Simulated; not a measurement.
# Ge2Au2Y2, r2SCAN: a self-consistent calculation at fixed positions

Program: an electronic-structure code (development build), plane waves with its own PAW datasets. The cell is a slab in vacuum. It was generated, and needn't be a real material.

## Input

Lengths are in Å, energies in eV and positions fractional. Keys for the starting density, mixing and convergence are left out.

```yaml
crystal:
  lattice:
    - [4.449806, 0.0, 0.0]
    - [0.001481, -7.37666, 0.0]
    - [0.0, 0.0, 19.74367711]
  atoms:
    - { symbol: Ge, position: [0.400221, 0.81729, 0.43094656] }
    - { symbol: Ge, position: [0.907972, 0.319975, 0.50179305] }
    - { symbol: Au, position: [0.407666, 0.244847, 0.43051758] }
    - { symbol: Au, position: [0.930833, 0.756926, 0.49674289] }
    - { symbol: "Y", position: [0.368511, 0.068885, 0.56152476] }
    - { symbol: "Y", position: [0.381368, 0.547193, 0.56948243] }
kpoints:
  mp_grid: { grid: [4, 3, 1], shift: [0.0, 0.5, 0.0] }
magnetization:
  spin_polarized: false
scf:
  occupations: { method: fermi_dirac }
  lower_state_search: "off"
hamiltonian:
  pseudopotentials: { kind: paw }
  xc: r2scan
efield:
  axis: 3
  dipole_correction: true
  amplitude: -0.133
basis:
  ecutwfc: 500
```

## Result

- Free energy: -42649.8991 eV per cell, -7108.3165 eV per atom (its zero depends on the PAW datasets)
- Energy extrapolated to zero smearing: -42649.7920 eV per cell
- Valence electrons: 88
- k-points at the start of the run: 7
- Spin: not polarised

Electrons near each atom are the smooth valence density's integral over a sphere (radii in Å: Ge 1.40, Au 1.40, Y 1.40). The spheres may overlap, only waves up to 11 Å⁻¹ are summed, and the values aren't ionic charges.

| Atom | Electrons |
|---|---|
| Ge 1 | 12.65 |
| Ge 2 | 12.82 |
| Au 3 | 17.76 |
| Au 4 | 17.88 |
| Y 5 | 8.72 |
| Y 6 | 8.71 |

Long-wave Fourier components of the smooth valence density, as its integral over the cell times exp(-iG·r), in electrons:

| h k l | d, Å | Re | Im |
|---|---|---|---|
| 0 0 1 | 19.744 | -81.9 | -5.44 |
| 0 0 2 | 9.872 | 65.5 | 9.93 |
| 0 1 0 | 7.377 | 0.67 | -1.15 |
| 0 1 1 | 6.910 | -1.81 | -2.55 |
| 0 1 -1 | 6.910 | 1.16 | 3.68 |
| 0 0 3 | 6.581 | -43.8 | -12.4 |
| 0 1 2 | 5.909 | 1.81 | 6.34 |
| 0 1 -2 | 5.909 | -3.12 | -4.38 |
| 0 0 4 | 4.936 | 22.2 | 12.1 |
| 0 1 3 | 4.911 | -0.50 | -9.15 |
| 0 1 -3 | 4.911 | 4.65 | 3.24 |
| 1 0 0 | 4.450 | -8.59 | -12.5 |
| 1 0 1 | 4.341 | 3.40 | 15.2 |
| 1 0 -1 | 4.341 | 7.92 | 5.12 |

This state isn't known to be the ground state.
